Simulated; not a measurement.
# Tb3InN, HSE06: a self-consistent calculation at fixed positions

Program: an electronic-structure code (development build), plane waves with its own PAW datasets. The cell matches entry 1533893 of the Crystallography Open Database, at 1.036 times its volume per atom.

## Input

Lengths are in Å, energies in eV and positions fractional. Keys for the starting density, mixing and convergence are left out.

```yaml
crystal:
  lattice:
    - [4.868882, 0.0, 0.0]
    - [0.0, 4.868882, 0.0]
    - [0.0, 0.0, 4.868882]
  atoms:
    - { symbol: Tb, position: [0.5, 0.5, 0.0], spin: 6.0 }
    - { symbol: Tb, position: [0.0, 0.5, 0.5], spin: -6.0 }
    - { symbol: Tb, position: [0.5, 0.0, 0.5], spin: 6.0 }
    - { symbol: In, position: [0.0, 0.0, 0.0] }
    - { symbol: "N", position: [0.5, 0.5, 0.5] }
kpoints:
  mp_grid: { grid: [2, 2, 2], shift: [0, 0, 0] }
magnetization:
  spin_polarized: true
scf:
  occupations: { method: fermi_dirac }
hamiltonian:
  pseudopotentials: { kind: paw }
  xc: hse06
basis:
  ecutwfc: 420
```

## Result

The hybrid ran on the mesh above. Its free energy and density were then corrected to a 4×4×4 mesh, by adding the change that a PBE run showed between the two meshes.

- Free energy: -35827.4160 eV per cell, -7165.4832 eV per atom (its zero depends on the PAW datasets)
- Valence electrons: 75
- k-points at the start of the run: 6
- Spin: collinear
- Total spin moment of the cell: about 6.0 μB

Electrons near each atom are the smooth valence density's integral over a sphere (radii in Å: Tb 1.40, In 1.40, N 1.02). The spheres may overlap, only waves up to 11 Å⁻¹ are summed, and the values aren't ionic charges. The spin moments are the program's own, from other spheres that don't overlap.

| Atom | Electrons | Spin moment, μB |
|---|---|---|
| Tb 1 | 16.73 | 5.99 |
| Tb 2 | 16.74 | -6.01 |
| Tb 3 | 16.73 | 5.99 |
| In 4 | 11.54 | -0.02 |
| N 5 | 4.87 | -0.03 |

Long-wave Fourier components of the smooth valence density, as its integral over the cell times exp(-iG·r), in electrons:

| h k l | d, Å | Re | Im |
|---|---|---|---|
| 0 0 1 | 4.869 | -9.20 | 0.00 |
| 0 1 0 | 4.869 | -9.20 | 0.00 |
| 1 0 0 | 4.869 | -9.18 | 0.00 |
| 0 1 1 | 3.443 | -0.25 | 0.00 |
| 0 1 -1 | 3.443 | -0.25 | 0.00 |
| 1 0 1 | 3.443 | -0.26 | 0.00 |
| 1 0 -1 | 3.443 | -0.26 | 0.00 |
| 1 1 0 | 3.443 | -0.26 | 0.00 |
| 1 -1 0 | 3.443 | -0.26 | 0.00 |
| 1 1 1 | 2.811 | 36.4 | 0.00 |
| 1 1 -1 | 2.811 | 36.4 | 0.00 |
| 1 -1 1 | 2.811 | 36.4 | 0.00 |
| 1 -1 -1 | 2.811 | 36.4 | 0.00 |
| 0 0 2 | 2.434 | 37.5 | 0.00 |

This state isn't known to be the ground state. A hybrid can settle in a wrong state on a partly filled d or f shell, so these values are doubtful.
